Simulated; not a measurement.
# LaCo2AlC, PBE: a self-consistent calculation at fixed positions

Program: an electronic-structure code (development build), plane waves with its own PAW datasets. The cell is a crystal's, with a point defect. It was generated, and needn't be a real material.

## Input

Lengths are in Å, energies in eV and positions fractional. Keys for the starting density, mixing and convergence are left out.

```yaml
crystal:
  lattice:
    - [-2.248727, 3.120922, 4.49713]
    - [4.369167, -0.015673, -0.0485]
    - [2.225817, 3.2202, -4.574465]
  atoms:
    - { symbol: La, position: [0.78608, 0.32664, 0.175246] }
    - { symbol: Co, position: [0.275769, 0.000206, 0.288295], spin: 3.0 }
    - { symbol: Co, position: [0.723801, 0.003359, 0.703367], spin: 3.0 }
    - { symbol: Al, position: [0.50183, 0.508538, 0.515744] }
    - { symbol: C, position: [0.998275, 0.974427, 0.007311] }
kpoints:
  mp_grid: { grid: [4, 5, 4], shift: [0.0, 0.0, 0.0] }
magnetization:
  spin_polarized: true
scf:
  occupations: { method: tetrahedron }
hamiltonian:
  pseudopotentials: { kind: paw }
  xc: pbe
basis:
  ecutwfc: 420
```

## Result

- Free energy: -17288.6224 eV per cell, -3457.7245 eV per atom (its zero depends on the PAW datasets)
- Valence electrons: 52
- k-points at the start of the run: 42
- Spin: collinear, with every site's spin moment under 0.01 μB

Electrons near each atom are the smooth valence density's integral over a sphere (radii in Å: La 1.40, Co 1.39, Al 1.40, C 1.06). The spheres may overlap, only waves up to 11 Å⁻¹ are summed, and the values aren't ionic charges.

| Atom | Electrons |
|---|---|
| La 1 | 8.15 |
| Co 2 | 16.86 |
| Co 3 | 16.79 |
| Al 4 | 1.99 |
| C 5 | 3.76 |

Long-wave Fourier components of the smooth valence density, as its integral over the cell times exp(-iG·r), in electrons:

| h k l | d, Å | Re | Im |
|---|---|---|---|
| 0 0 1 | 5.249 | -2.99 | -6.80 |
| 1 0 0 | 5.126 | -1.58 | 7.15 |
| 1 0 -1 | 4.510 | 28.9 | 3.74 |
| 1 -1 -1 | 3.967 | 28.8 | -6.55 |
| 0 1 0 | 3.897 | 27.4 | -4.73 |
| 1 -1 0 | 3.610 | -6.23 | -1.77 |
| 0 1 1 | 3.584 | -8.66 | 0.14 |
| 1 0 1 | 3.170 | -16.1 | 0.22 |
| 1 -1 -2 | 2.852 | -3.15 | -1.93 |
| 2 -1 -1 | 2.825 | 4.11 | -1.59 |
| 0 1 -1 | 2.812 | -2.02 | -2.13 |
| 1 1 0 | 2.762 | 1.33 | -1.77 |
| 1 0 -2 | 2.743 | -9.99 | -0.56 |
| 2 0 -1 | 2.691 | -2.43 | -1.60 |

This state isn't known to be the ground state.
